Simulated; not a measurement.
# Be2K2F8Pb, PBE: a self-consistent calculation at fixed positions

Program: an electronic-structure code (development build), plane waves with its own PAW datasets. The cell is strained, with displaced atoms. It was generated, and needn't be a real material.

## Input

Lengths are in Å, energies in eV and positions fractional. Keys for the starting density, mixing and convergence are left out.

```yaml
crystal:
  lattice:
    - [5.496387, 0.020211, -0.007219]
    - [-2.73069, 4.740285, 0.02827]
    - [-2.751402, 1.609025, 6.918227]
  atoms:
    - { symbol: Be, position: [0.413888, 0.59296, 0.214946] }
    - { symbol: Be, position: [0.610305, 0.431974, 0.770779] }
    - { symbol: K, position: [0.219453, 0.801643, 0.632832] }
    - { symbol: K, position: [0.807786, 0.220502, 0.37035] }
    - { symbol: F, position: [0.34575, 0.663385, 0.992532] }
    - { symbol: F, position: [0.67242, 0.326609, 0.034732] }
    - { symbol: Pb, position: [0.990712, 0.987238, 0.012028] }
    - { symbol: F, position: [0.3023, 0.739245, 0.296083] }
    - { symbol: F, position: [0.280151, 0.225279, 0.295788] }
    - { symbol: F, position: [0.722982, 0.709371, 0.288153] }
    - { symbol: F, position: [0.72213, 0.29455, 0.701565] }
    - { symbol: F, position: [0.262608, 0.29303, 0.695202] }
    - { symbol: F, position: [0.723797, 0.746681, 0.697546] }
kpoints:
  mp_grid: { grid: [4, 4, 3], shift: [0.5, 0.0, 0.0] }
magnetization:
  spin_polarized: false
scf:
  occupations: { method: gaussian, width: 0.02 }
  lower_state_search: "off"
hamiltonian:
  pseudopotentials: { kind: paw }
  xc: pbe
total_charge: 1
basis:
  ecutwfc: 420
```

## Result

- Free energy: -21651.6503 eV per cell, -1665.5116 eV per atom (its zero depends on the PAW datasets)
- Energy extrapolated to zero smearing: -21651.6485 eV per cell
- Valence electrons: 91
- k-points at the start of the run: 24
- Spin: not polarised

Electrons near each atom are the smooth valence density's integral over a sphere (radii in Å: Be 1.31, K 1.40, F 0.96, Pb 1.40). The spheres may overlap, only waves up to 11 Å⁻¹ are summed, and the values aren't ionic charges.

| Atom | Electrons |
|---|---|
| Be 1 | 5.67 |
| Be 2 | 5.44 |
| K 3 | 7.84 |
| K 4 | 7.87 |
| F 5 | 6.72 |
| F 6 | 6.64 |
| Pb 7 | 11.48 |
| F 8 | 6.68 |
| F 9 | 6.66 |
| F 10 | 6.75 |
| F 11 | 6.72 |
| F 12 | 6.66 |
| F 13 | 6.74 |

Long-wave Fourier components of the smooth valence density, as its integral over the cell times exp(-iG·r), in electrons:

| h k l | d, Å | Re | Im |
|---|---|---|---|
| 0 0 1 | 6.906 | 3.10 | -2.22 |
| 1 0 0 | 4.654 | -1.52 | 0.98 |
| 1 -1 -1 | 4.630 | 2.16 | 0.67 |
| 0 1 0 | 4.620 | 0.76 | 0.85 |
| 0 1 1 | 4.335 | 4.03 | -0.63 |
| 1 0 -1 | 4.330 | 4.27 | 0.43 |
| 1 -1 0 | 4.300 | 6.13 | -0.36 |
| 1 0 1 | 3.515 | -0.13 | 1.72 |
| 1 -1 -2 | 3.511 | 1.29 | 3.28 |
| 0 1 -1 | 3.483 | -0.18 | 3.08 |
| 0 0 2 | 3.453 | -11.7 | -4.88 |
| 0 1 2 | 3.139 | 8.54 | 0.54 |
| 1 0 -2 | 3.124 | 9.02 | -0.08 |
| 1 -1 1 | 3.109 | 8.88 | 0.50 |

This state isn't known to be the ground state.
